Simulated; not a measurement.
# O2RhLi, r2SCAN: a self-consistent calculation at fixed positions

Program: an electronic-structure code (development build), plane waves with its own PAW datasets. The cell is a known structure type with other elements put in, then strained and with its atoms displaced. It was generated, and needn't be a real material.

## Input

Lengths are in Å, energies in eV and positions fractional. Keys for the starting density, mixing and convergence are left out.

```yaml
crystal:
  lattice:
    - [2.690113, 0.021, -0.063362]
    - [-1.32687, 2.440219, 0.00324]
    - [-1.443941, 0.752012, 4.854891]
  atoms:
    - { symbol: O, position: [0.26404, 0.766156, 0.729988] }
    - { symbol: O, position: [0.773312, 0.24723, 0.266096] }
    - { symbol: Rh, position: [0.500116, 0.516576, 0.485759] }
    - { symbol: Li, position: [0.005295, 0.982911, 0.989651] }
kpoints:
  mp_grid: { grid: [8, 7, 4], shift: [0.0, 0.5, 0.5] }
magnetization:
  spin_polarized: false
scf:
  occupations: { method: cold, width: 0.0186 }
  lower_state_search: "off"
hamiltonian:
  pseudopotentials: { kind: paw }
  xc: r2scan
basis:
  ecutwfc: 500
```

## Result

- Free energy: -7756.7342 eV per cell, -1939.1836 eV per atom (its zero depends on the PAW datasets)
- Energy extrapolated to zero smearing: -7756.7342 eV per cell
- Valence electrons: 32
- k-points at the start of the run: 112
- Spin: not polarised

Electrons near each atom are the smooth valence density's integral over a sphere (radii in Å: O 0.95, Rh 1.40, Li 1.40). The spheres may overlap, only waves up to 11 Å⁻¹ are summed, and the values aren't ionic charges.

| Atom | Electrons |
|---|---|
| O 1 | 5.88 |
| O 2 | 5.95 |
| Rh 3 | 17.66 |
| Li 4 | 3.75 |

Long-wave Fourier components of the smooth valence density, as the integral over the cell of the density times exp(-iG·r), in electrons:

| h k l | d, Å | Re | Im |
|---|---|---|---|
| 0 0 1 | 4.828 | -12.7 | -1.07 |
| 0 1 0 | 2.425 | -6.55 | 1.08 |
| 0 0 2 | 2.414 | 2.82 | 1.61 |
| 1 -1 -1 | 2.323 | -6.48 | -0.45 |
| 1 0 0 | 2.321 | -6.46 | -0.06 |
| 0 1 1 | 2.305 | 2.57 | 0.39 |
| 1 0 -1 | 2.288 | 2.58 | 0.03 |
| 1 -1 0 | 2.210 | 2.40 | 1.11 |
| 0 1 -1 | 2.051 | 14.6 | -1.63 |
| 1 -1 -2 | 1.993 | 14.1 | -1.51 |
| 1 0 1 | 1.939 | 13.5 | 0.02 |
| 1 0 -2 | 1.882 | -3.58 | 0.72 |
| 0 1 2 | 1.850 | -3.73 | -0.12 |
| 1 -1 1 | 1.796 | -3.13 | -1.25 |

This state isn't known to be the ground state.
